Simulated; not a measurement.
# VC, PBE with spin-orbit coupling: a self-consistent calculation at fixed positions

Program: an electronic-structure code (development build), plane waves with its own PAW datasets. The cell is strained, with displaced atoms. It was generated, and needn't be a real material.

## Input

Lengths are in Å, energies in eV and positions fractional. Keys for the starting density, mixing and convergence are left out.

```yaml
crystal:
  lattice:
    - [-0.011825, 2.100563, 2.079526]
    - [2.075578, -0.017292, 2.084992]
    - [2.082184, 2.112635, -0.023898]
  atoms:
    - { symbol: V, position: [0.004795, 0.006718, 0.985727], spin: 2, spin_axis: [0.70193, 0.7122, -0.00806] }
    - { symbol: C, position: [0.495531, 0.49799, 0.507191] }
kpoints:
  mp_grid: { grid: [7, 7, 7], shift: [0.5, 0.0, 0.5] }
magnetization:
  noncollinear: true
  spin_orbit: true
scf:
  occupations: { method: fermi_dirac }
hamiltonian:
  pseudopotentials: { kind: paw_fr }
  xc: pbe
basis:
  ecutwfc: 420
```

## Result

- Free energy: -3164.2995 eV per cell, -1582.1498 eV per atom (its zero depends on the PAW datasets)
- Energy extrapolated to zero smearing: -3164.2784 eV per cell
- Valence electrons: 17
- k-points at the start of the run: 343
- Spin: spinor wavefunctions, with every site's spin moment under 0.01 μB

Electrons near each atom are the smooth valence density's integral over a sphere (radii in Å: V 1.40, C 1.06). The spheres may overlap, only waves up to 11 Å⁻¹ are summed, and the values aren't ionic charges.

| Atom | Electrons |
|---|---|
| V 1 | 12.98 |
| C 2 | 3.98 |

Long-wave Fourier components of the smooth valence density, as the integral over the cell of the density times exp(-iG·r), in electrons:

| h k l | d, Å | Re | Im |
|---|---|---|---|
| 0 0 1 | 2.439 | 5.15 | 0.72 |
| 0 1 0 | 2.429 | 5.15 | -0.32 |
| 1 0 0 | 2.420 | 5.14 | -0.27 |
| 1 1 1 | 2.402 | 5.11 | 0.13 |
| 1 0 1 | 2.115 | 7.40 | 0.33 |
| 1 1 0 | 2.094 | 7.30 | -0.37 |
| 0 1 1 | 2.085 | 7.25 | 0.23 |
| 0 1 -1 | 1.499 | 4.11 | -0.45 |
| 1 -1 0 | 1.487 | 4.07 | 0.05 |
| 1 0 -1 | 1.484 | 4.02 | -0.39 |
| 1 1 2 | 1.483 | 4.03 | 0.36 |
| 2 1 1 | 1.478 | 4.03 | -0.03 |
| 1 2 1 | 1.471 | 3.97 | -0.08 |
| 1 0 2 | 1.278 | 2.45 | 0.41 |

This state isn't known to be the ground state.
